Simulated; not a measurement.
# Rh5B4La2, r2SCAN +U: a self-consistent calculation at fixed positions

Program: an electronic-structure code (development build), plane waves with its own PAW datasets. The cell is disordered. It was generated, and needn't be a real material.

## Input

Lengths are in Å, energies in eV and positions fractional. Keys for the starting density, mixing and convergence are left out.

```yaml
crystal:
  lattice:
    - [6.177694, 0.08848, 0.26165]
    - [0.296024, 5.760155, 0.680337]
    - [-0.083512, -0.214706, 4.99908]
  atoms:
    - { symbol: Rh, position: [0.412233, 0.460022, 0.678753] }
    - { symbol: Rh, position: [0.732505, 0.222218, 0.90551] }
    - { symbol: B, position: [0.938443, 0.974131, 0.517926] }
    - { symbol: B, position: [0.78736, 0.914943, 0.195212] }
    - { symbol: B, position: [0.000363, 0.946511, 0.88506] }
    - { symbol: B, position: [0.493341, 0.855155, 0.173366] }
    - { symbol: La, position: [0.397936, 0.961883, 0.664126] }
    - { symbol: La, position: [0.159332, 0.269307, 0.144852] }
    - { symbol: Rh, position: [0.149749, 0.763056, 0.248768] }
    - { symbol: Rh, position: [0.719826, 0.5426, 0.253701] }
    - { symbol: Rh, position: [0.804041, 0.667288, 0.759307] }
kpoints:
  mp_grid: { grid: [3, 3, 4], shift: [0.5, 0.5, 0.5] }
magnetization:
  spin_polarized: false
scf:
  occupations: { method: fermi_dirac, width: 0.0105 }
  lower_state_search: "off"
hamiltonian:
  pseudopotentials: { kind: paw }
  xc: r2scan
  hubbard:
    projectors: all-electron-ortho-atomic
    sites: [{ species: Rh, l: d, u_eff: 1.35 }]
basis:
  ecutwfc: 500
```

## Result

- Free energy: -45226.0848 eV per cell, -4111.4623 eV per atom (its zero depends on the PAW datasets)
- Energy extrapolated to zero smearing: -45226.0837 eV per cell
- Valence electrons: 119
- k-points at the start of the run: 18
- Spin: not polarised

Electrons near each atom are the smooth valence density's integral over a sphere (radii in Å: Rh 1.40, B 1.15, La 1.40). The spheres may overlap, only waves up to 11 Å⁻¹ are summed, and the values aren't ionic charges.

| Atom | Electrons |
|---|---|
| Rh 1 | 16.29 |
| Rh 2 | 16.41 |
| B 3 | 2.73 |
| B 4 | 2.84 |
| B 5 | 2.95 |
| B 6 | 2.69 |
| La 7 | 8.43 |
| La 8 | 8.31 |
| Rh 9 | 16.46 |
| Rh 10 | 16.30 |
| Rh 11 | 16.32 |

Eigenvalues of the Hubbard occupation matrices (for one spin):

- Rh 1 4d: 0.81 0.84 0.85 0.88 0.90
- Rh 2 4d: 0.74 0.77 0.85 0.87 0.91
- Rh 9 4d: 0.73 0.79 0.83 0.85 0.91
- Rh 10 4d: 0.73 0.79 0.85 0.87 0.89
- Rh 11 4d: 0.71 0.81 0.83 0.86 0.91

Long-wave Fourier components of the smooth valence density, as its integral over the cell times exp(-iG·r), in electrons:

| h k l | d, Å | Re | Im |
|---|---|---|---|
| 1 0 0 | 6.167 | -2.79 | 15.2 |
| 0 1 0 | 5.778 | -17.3 | 11.6 |
| 0 0 1 | 4.990 | 8.21 | 4.84 |
| 1 1 0 | 4.369 | 11.7 | -1.17 |
| 1 -1 0 | 4.080 | 6.81 | -21.4 |
| 0 1 1 | 3.919 | 15.5 | -12.3 |
| 1 0 1 | 3.918 | -2.91 | -2.81 |
| 1 0 -1 | 3.842 | 17.2 | 27.5 |
| 0 1 -1 | 3.649 | -6.47 | -9.93 |
| 1 1 1 | 3.405 | -8.28 | -4.51 |
| 1 -1 -1 | 3.219 | -3.70 | -7.61 |
| 1 1 -1 | 3.180 | 14.5 | 3.16 |
| 1 -1 1 | 3.102 | -16.3 | 10.6 |
| 2 0 0 | 3.084 | -25.7 | 1.76 |

This state isn't known to be the ground state.
